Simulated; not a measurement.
# Au4Eu2Si4, PBE: a self-consistent calculation at fixed positions

Program: an electronic-structure code (development build), plane waves with its own PAW datasets. The cell matches entry 1510396 of the Crystallography Open Database, at 1.005 times its volume per atom.

## Input

Lengths are in Å, energies in eV and positions fractional. Keys for the starting density, mixing and convergence are left out.

```yaml
crystal:
  lattice:
    - [-2.17958117, 2.17958117, 5.0633193]
    - [4.35916233, -4.35916233, 10.12663859]
    - [2.17958117, 2.17958117, -5.0633193]
  atoms:
    - { symbol: Au, position: [0.75, 0.125, 0.5] }
    - { symbol: Au, position: [0.75, 0.625, 0.5] }
    - { symbol: Au, position: [0.25, 0.375, 0.5] }
    - { symbol: Au, position: [0.25, 0.875, 0.5] }
    - { symbol: Eu, position: [0.0, 0.0, 0.0], spin: 7.0 }
    - { symbol: Eu, position: [0.0, 0.5, 0.0], spin: -7.0 }
    - { symbol: Si, position: [0.39, 0.195, 0.0] }
    - { symbol: Si, position: [0.39, 0.695, 0.0] }
    - { symbol: Si, position: [0.61, 0.305, 0.0] }
    - { symbol: Si, position: [0.61, 0.805, 0.0] }
kpoints:
  mp_grid: { grid: [5, 3, 6], shift: [0.0, 0.5, 0.5] }
magnetization:
  spin_polarized: true
scf:
  occupations: { method: cold, width: 0.0493 }
hamiltonian:
  pseudopotentials: { kind: paw }
  xc: pbe
basis:
  ecutwfc: 420
```

## Result

- Free energy: -72679.0780 eV per cell, -7267.9078 eV per atom (its zero depends on the PAW datasets)
- Energy extrapolated to zero smearing: -72679.0779 eV per cell
- Valence electrons: 126
- k-points at the start of the run: 45
- Spin: collinear
- Total spin moment of the cell: about 0.0 μB

Electrons near each atom are the smooth valence density's integral over a sphere (radii in Å: Au 1.40, Eu 1.40, Si 1.40). The spheres may overlap, only waves up to 11 Å⁻¹ are summed, and the values aren't ionic charges. The spin moments are the program's own, from other spheres that don't overlap.

| Atom | Electrons | Spin moment, μB |
|---|---|---|
| Au 1 | 17.97 | 0.00 |
| Au 2 | 17.97 | 0.00 |
| Au 3 | 17.97 | 0.00 |
| Au 4 | 17.97 | 0.00 |
| Eu 5 | 14.79 | 6.70 |
| Eu 6 | 14.79 | -6.70 |
| Si 7 | 3.56 | 0.00 |
| Si 8 | 3.56 | 0.00 |
| Si 9 | 3.56 | 0.00 |
| Si 10 | 3.56 | 0.00 |

Long-wave Fourier components of the smooth valence density, as its integral over the cell times exp(-iG·r), in electrons:

| h k l | d, Å | Re | Im |
|---|---|---|---|
| 1 2 -1 | 5.063 | -34.4 | 0.00 |
| 1 0 0 | 4.004 | 17.9 | 0.00 |
| 0 2 -1 | 4.004 | 17.9 | 0.00 |
| 1 0 -1 | 4.004 | 17.9 | 0.00 |
| 0 2 0 | 4.004 | 17.9 | 0.00 |
| 0 0 1 | 3.082 | -23.6 | 0.00 |
| 1 -2 0 | 3.082 | -23.6 | 0.00 |
| 2 2 -2 | 2.669 | 18.5 | 0.00 |
| 2 2 -1 | 2.669 | 18.5 | 0.00 |
| 1 4 -2 | 2.669 | 18.5 | 0.00 |
| 1 4 -1 | 2.669 | 18.5 | 0.00 |
| 2 0 -1 | 2.633 | 58.8 | 0.00 |
| 1 2 -2 | 2.633 | 58.8 | 0.00 |
| 1 2 0 | 2.633 | 58.7 | 0.00 |

This state isn't known to be the ground state.
